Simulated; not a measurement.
# Ti2O2, r2SCAN50: a self-consistent calculation at fixed positions

Program: an electronic-structure code (development build), plane waves with its own PAW datasets. The cell is a known structure type with other elements put in, at an estimated volume. It was generated, and needn't be a real material.

## Input

Lengths are in Å, energies in eV and positions fractional. Keys for the starting density, mixing and convergence are left out.

```yaml
crystal:
  lattice:
    - [3.247033, 0.0, 0.0]
    - [-1.623516, 2.812014, 0.0]
    - [0.0, 0.0, 5.202947]
  atoms:
    - { symbol: Ti, position: [0.33333, 0.66667, 0.0], spin: -1.0 }
    - { symbol: Ti, position: [0.66666, 0.33333, 0.5], spin: 1.0 }
    - { symbol: O, position: [0.33333, 0.66667, 0.345] }
    - { symbol: O, position: [0.66666, 0.33333, 0.845] }
kpoints:
  mp_grid: { grid: [6, 6, 4], shift: [0, 0, 0] }
magnetization:
  spin_polarized: true
scf:
  occupations: { method: fermi_dirac, width: 0.0923 }
hamiltonian:
  pseudopotentials: { kind: paw }
  xc: r2scan50
basis:
  ecutwfc: 500
```

## Result

- Free energy: -6143.0732 eV per cell, -1535.7683 eV per atom (its zero depends on the PAW datasets)
- Energy extrapolated to zero smearing: -6143.0732 eV per cell
- Valence electrons: 36
- k-points at the start of the run: 24
- Spin: collinear
- Total spin moment of the cell: about 0.0 μB

Electrons near each atom are the smooth valence density's integral over a sphere (radii in Å: Ti 1.40, O 0.95). The spheres may overlap, only waves up to 11 Å⁻¹ are summed, and the values aren't ionic charges. The spin moments are the program's own, from other spheres that don't overlap.

| Atom | Electrons | Spin moment, μB |
|---|---|---|
| Ti 1 | 11.64 | -0.79 |
| Ti 2 | 11.64 | 0.79 |
| O 3 | 5.96 | 0.01 |
| O 4 | 5.96 | -0.01 |

Long-wave Fourier components of the smooth valence density, as its integral over the cell times exp(-iG·r), in electrons:

| h k l | d, Å | Re | Im |
|---|---|---|---|
| 0 1 0 | 2.812 | -11.1 | 0.00 |
| 1 0 0 | 2.812 | -11.1 | 0.00 |
| 1 -1 0 | 2.812 | -11.2 | 0.00 |
| 0 0 2 | 2.602 | 9.94 | 7.61 |
| 0 1 1 | 2.474 | 5.72 | 6.79 |
| 0 1 -1 | 2.474 | -5.72 | 6.79 |
| 1 0 1 | 2.474 | -5.72 | -6.79 |
| 1 0 -1 | 2.474 | 5.72 | -6.79 |
| 1 -1 1 | 2.474 | 5.65 | 6.93 |
| 1 -1 -1 | 2.474 | -5.65 | 6.93 |
| 0 1 2 | 1.910 | -3.49 | -2.84 |
| 0 1 -2 | 1.910 | -3.49 | 2.84 |
| 1 0 2 | 1.910 | -3.49 | -2.84 |
| 1 0 -2 | 1.910 | -3.49 | 2.84 |

This state isn't known to be the ground state. A hybrid can settle in a wrong state on a partly filled d or f shell, so these values are doubtful.
